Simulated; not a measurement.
# Sb8Te8Se4, a composed functional: a self-consistent calculation at fixed positions

Program: an electronic-structure code (development build), plane waves with its own PAW datasets. The cell is a crystal's, with a point defect. It was generated, and needn't be a real material.

## Input

Lengths are in Å, energies in eV and positions fractional. Keys for the starting density, mixing and convergence are left out.

```yaml
crystal:
  lattice:
    - [6.346487, 3.52002, -0.07904]
    - [-4.265377, 7.099598, 0.226726]
    - [-0.220629, -2.182009, 9.97372]
  atoms:
    - { symbol: Sb, position: [0.183443, 0.252583, 0.170838] }
    - { symbol: Sb, position: [0.205017, 0.755475, 0.205054] }
    - { symbol: Sb, position: [0.675911, 0.036102, 0.185505] }
    - { symbol: Sb, position: [0.720461, 0.524059, 0.157388] }
    - { symbol: Sb, position: [0.323045, 0.462876, 0.805301] }
    - { symbol: Sb, position: [0.27834, 0.956814, 0.806206] }
    - { symbol: Sb, position: [0.807557, 0.214113, 0.80432] }
    - { symbol: Sb, position: [0.780807, 0.696495, 0.817114] }
    - { symbol: Te, position: [0.374414, 0.601544, 0.375791] }
    - { symbol: Te, position: [0.382096, 0.096985, 0.34181] }
    - { symbol: Te, position: [0.924457, 0.306263, 0.370906] }
    - { symbol: Se, position: [0.893788, 0.850016, 0.380017] }
    - { symbol: Te, position: [0.103918, 0.147058, 0.646907] }
    - { symbol: Te, position: [0.12798, 0.683005, 0.671371] }
    - { symbol: Te, position: [0.643694, 0.965685, 0.637542] }
    - { symbol: Te, position: [0.623424, 0.414162, 0.65136] }
    - { symbol: Se, position: [0.989701, 0.989322, 0.993937] }
    - { symbol: Se, position: [0.014231, 0.541774, 0.027606] }
    - { symbol: Te, position: [0.465747, 0.7539, 0.986446] }
    - { symbol: Se, position: [0.509241, 0.255381, 0.008357] }
kpoints:
  mp_grid: { grid: [3, 3, 2], shift: [0.5, 0.5, 0.5] }
magnetization:
  spin_polarized: false
scf:
  occupations: { method: gaussian, width: 0.061 }
  lower_state_search: "off"
hamiltonian:
  pseudopotentials: { kind: paw }
  xc:
    exchange: { pbe: { weight: 1.0, kappa: 0.745, mu: 0.226 } }
    correlation: pbe
basis:
  ecutwfc: 420
```

## Result

- Free energy: -129668.0511 eV per cell, -6483.4026 eV per atom (its zero depends on the PAW datasets)
- Energy extrapolated to zero smearing: -129668.0511 eV per cell
- Valence electrons: 312
- k-points at the start of the run: 9
- Spin: not polarised

Electrons near each atom are the smooth valence density's integral over a sphere (radii in Å: Sb 1.40, Te 1.40, Se 1.40). The spheres may overlap, only waves up to 11 Å⁻¹ are summed, and the values aren't ionic charges.

| Atom | Electrons |
|---|---|
| Sb 1 | 13.00 |
| Sb 2 | 13.13 |
| Sb 3 | 12.91 |
| Sb 4 | 12.87 |
| Sb 5 | 13.03 |
| Sb 6 | 13.16 |
| Sb 7 | 13.13 |
| Sb 8 | 12.95 |
| Te 9 | 14.16 |
| Te 10 | 14.17 |
| Te 11 | 14.01 |
| Se 12 | 14.75 |
| Te 13 | 14.14 |
| Te 14 | 14.20 |
| Te 15 | 14.08 |
| Te 16 | 14.16 |
| Se 17 | 14.92 |
| Se 18 | 15.05 |
| Te 19 | 14.17 |
| Se 20 | 14.94 |

Long-wave Fourier components of the smooth valence density, as the integral over the cell of the density times exp(-iG·r), in electrons:

| h k l | d, Å | Re | Im |
|---|---|---|---|
| 0 0 1 | 10.005 | 29.5 | 4.56 |
| 0 1 0 | 8.185 | 7.50 | -0.29 |
| 1 0 0 | 7.182 | 6.43 | -3.94 |
| 0 1 -1 | 6.865 | -5.67 | 5.33 |
| 1 0 -1 | 6.264 | 2.14 | 1.86 |
| 0 1 1 | 5.912 | -9.44 | 2.80 |
| 1 -1 0 | 5.553 | -4.10 | -1.80 |
| 1 0 1 | 5.483 | -9.05 | -3.52 |
| 1 1 0 | 5.256 | 15.0 | 7.35 |
| 1 1 -1 | 5.090 | -4.98 | -15.7 |
| 0 0 2 | 5.002 | -33.7 | -3.48 |
| 1 -1 -1 | 4.866 | -5.94 | -17.7 |
| 1 -1 1 | 4.844 | -0.01 | -4.99 |
| 0 1 -2 | 4.588 | 8.12 | -0.25 |

This state isn't known to be the ground state.
